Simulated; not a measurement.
# Si2Co2Er2, PBE +U: a self-consistent calculation at fixed positions

Program: an electronic-structure code (development build), plane waves with its own PAW datasets. The cell is a known structure type with other elements put in, at an estimated volume. It was generated, and needn't be a real material.

## Input

Lengths are in Å, energies in eV and positions fractional. Keys for the starting density, mixing and convergence are left out.

```yaml
crystal:
  lattice:
    - [4.10248719, 0.0, 0.0]
    - [-2.05124309, 3.55285942, 0.0]
    - [0.0, 0.0, 7.25213216]
  atoms:
    - { symbol: Si, position: [0.3333, 0.6667, 0.75] }
    - { symbol: Si, position: [0.6666, 0.3333, 0.25] }
    - { symbol: Co, position: [0.3333, 0.6667, 0.25], spin: 3.0 }
    - { symbol: Co, position: [0.6666, 0.3333, 0.75], spin: 3.0 }
    - { symbol: Er, position: [0.0, 0.0, 0.0], spin: 3.0 }
    - { symbol: Er, position: [0.0, 0.0, 0.5], spin: 3.0 }
kpoints:
  mp_grid: { grid: [5, 5, 3], shift: [0.0, 0.0, 0.0] }
magnetization:
  spin_polarized: true
scf:
  occupations: { method: fermi_dirac }
hamiltonian:
  pseudopotentials: { kind: paw }
  xc: pbe
  hubbard:
    projectors: all-electron-ortho-atomic
    sites:
      - { species: Co, l: d, u: 2.86, j: 0.71 }
      - { species: Er, l: f, u: 4.69, j: 0.45 }
basis:
  ecutwfc: 420
```

## Result

- Free energy: -35698.9333 eV per cell, -5949.8222 eV per atom (its zero depends on the PAW datasets)
- Energy extrapolated to zero smearing: -35698.8541 eV per cell
- Valence electrons: 86
- k-points at the start of the run: 38 (the crystal's symmetry wasn't imposed)
- Spin: collinear
- Total spin moment of the cell: about 8.6 μB

Electrons near each atom are the smooth valence density's integral over a sphere (radii in Å: Si 1.40, Co 1.39, Er 1.40). The spheres may overlap, only waves up to 11 Å⁻¹ are summed, and the values aren't ionic charges. The spin moments are the program's own, from other spheres that don't overlap.

| Atom | Electrons | Spin moment, μB |
|---|---|---|
| Si 1 | 3.56 | 0.01 |
| Si 2 | 3.56 | 0.01 |
| Co 3 | 16.81 | 1.19 |
| Co 4 | 16.81 | 1.19 |
| Er 5 | 19.88 | 2.98 |
| Er 6 | 19.88 | 2.98 |

Long-wave Fourier components of the smooth valence density, as the integral over the cell of the density times exp(-iG·r), in electrons:

| h k l | d, Å | Re | Im |
|---|---|---|---|
| 0 0 2 | 3.626 | 1.07 | 0.00 |
| 0 1 0 | 3.553 | 16.5 | 0.00 |
| 1 0 0 | 3.553 | 16.5 | 0.00 |
| 1 -1 0 | 3.553 | 16.5 | 0.00 |
| 0 1 1 | 3.191 | 20.3 | 0.00 |
| 0 1 -1 | 3.191 | -20.3 | 0.00 |
| 1 0 1 | 3.191 | -20.3 | -0.01 |
| 1 0 -1 | 3.191 | 20.3 | 0.01 |
| 1 -1 1 | 3.191 | 20.3 | 0.01 |
| 1 -1 -1 | 3.191 | -20.3 | -0.01 |
| 0 1 2 | 2.538 | 37.4 | 0.00 |
| 0 1 -2 | 2.538 | 37.4 | 0.00 |
| 1 0 2 | 2.538 | 37.4 | 0.00 |
| 1 0 -2 | 2.538 | 37.4 | 0.00 |

This state isn't known to be the ground state. An open f shell has many self-consistent states, and a run often ends in a higher one.
